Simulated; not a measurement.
# SnLiPd2, r2SCANh: a self-consistent calculation at fixed positions

Program: an electronic-structure code (development build), plane waves with its own PAW datasets. The cell is strained, with displaced atoms. It was generated, and needn't be a real material.

## Input

Lengths are in Å, energies in eV and positions fractional. Keys for the starting density, mixing and convergence are left out.

```yaml
crystal:
  lattice:
    - [0.018079, 3.07706, 3.039063]
    - [3.108481, 0.006593, 3.050548]
    - [3.119073, 3.099138, -0.003999]
  atoms:
    - { symbol: Sn, position: [0.035824, 0.911929, 0.991842] }
    - { symbol: Li, position: [0.548882, 0.522095, 0.367093] }
    - { symbol: Pd, position: [0.157669, 0.2606, 0.250205] }
    - { symbol: Pd, position: [0.728711, 0.772659, 0.77602] }
kpoints:
  mp_grid: { grid: [3, 3, 3], shift: [0, 0, 0] }
magnetization:
  spin_polarized: false
scf:
  occupations: { method: fermi_dirac }
hamiltonian:
  pseudopotentials: { kind: paw }
  xc: r2scanh
basis:
  ecutwfc: 500
```

## Result

The hybrid ran on the mesh above. Its free energy and density were then corrected to a 5×5×5 mesh, by adding the change that an r2SCAN run showed between the two meshes.

- Free energy: -20214.9339 eV per cell, -5053.7335 eV per atom (its zero depends on the PAW datasets)
- Valence electrons: 53
- k-points at the start of the run: 14
- Spin: not polarised

Electrons near each atom are the smooth valence density's integral over a sphere (radii in Å: Sn 1.40, Li 1.40, Pd 1.40). The spheres may overlap, only waves up to 11 Å⁻¹ are summed, and the values aren't ionic charges.

| Atom | Electrons |
|---|---|
| Sn 1 | 12.77 |
| Li 2 | 3.78 |
| Pd 3 | 17.66 |
| Pd 4 | 17.66 |

Long-wave Fourier components of the smooth valence density, as the integral over the cell of the density times exp(-iG·r), in electrons:

| h k l | d, Å | Re | Im |
|---|---|---|---|
| 0 0 1 | 3.569 | 10.1 | -1.27 |
| 1 1 1 | 3.562 | -2.05 | 1.15 |
| 0 1 0 | 3.553 | 6.80 | 5.06 |
| 1 0 0 | 3.535 | 12.5 | 0.63 |
| 0 1 1 | 3.105 | -15.1 | 10.6 |
| 1 0 1 | 3.085 | -12.1 | -6.69 |
| 1 1 0 | 3.047 | -12.6 | -3.90 |
| 1 1 2 | 2.198 | 21.2 | 5.25 |
| 1 -1 0 | 2.178 | 20.4 | 2.97 |
| 1 2 1 | 2.177 | 20.5 | 6.03 |
| 0 1 -1 | 2.173 | 22.6 | 1.15 |
| 1 0 -1 | 2.172 | 21.1 | 4.05 |
| 2 1 1 | 2.162 | 19.3 | 8.02 |
| 1 2 2 | 1.873 | 7.86 | 2.58 |

This state isn't known to be the ground state.
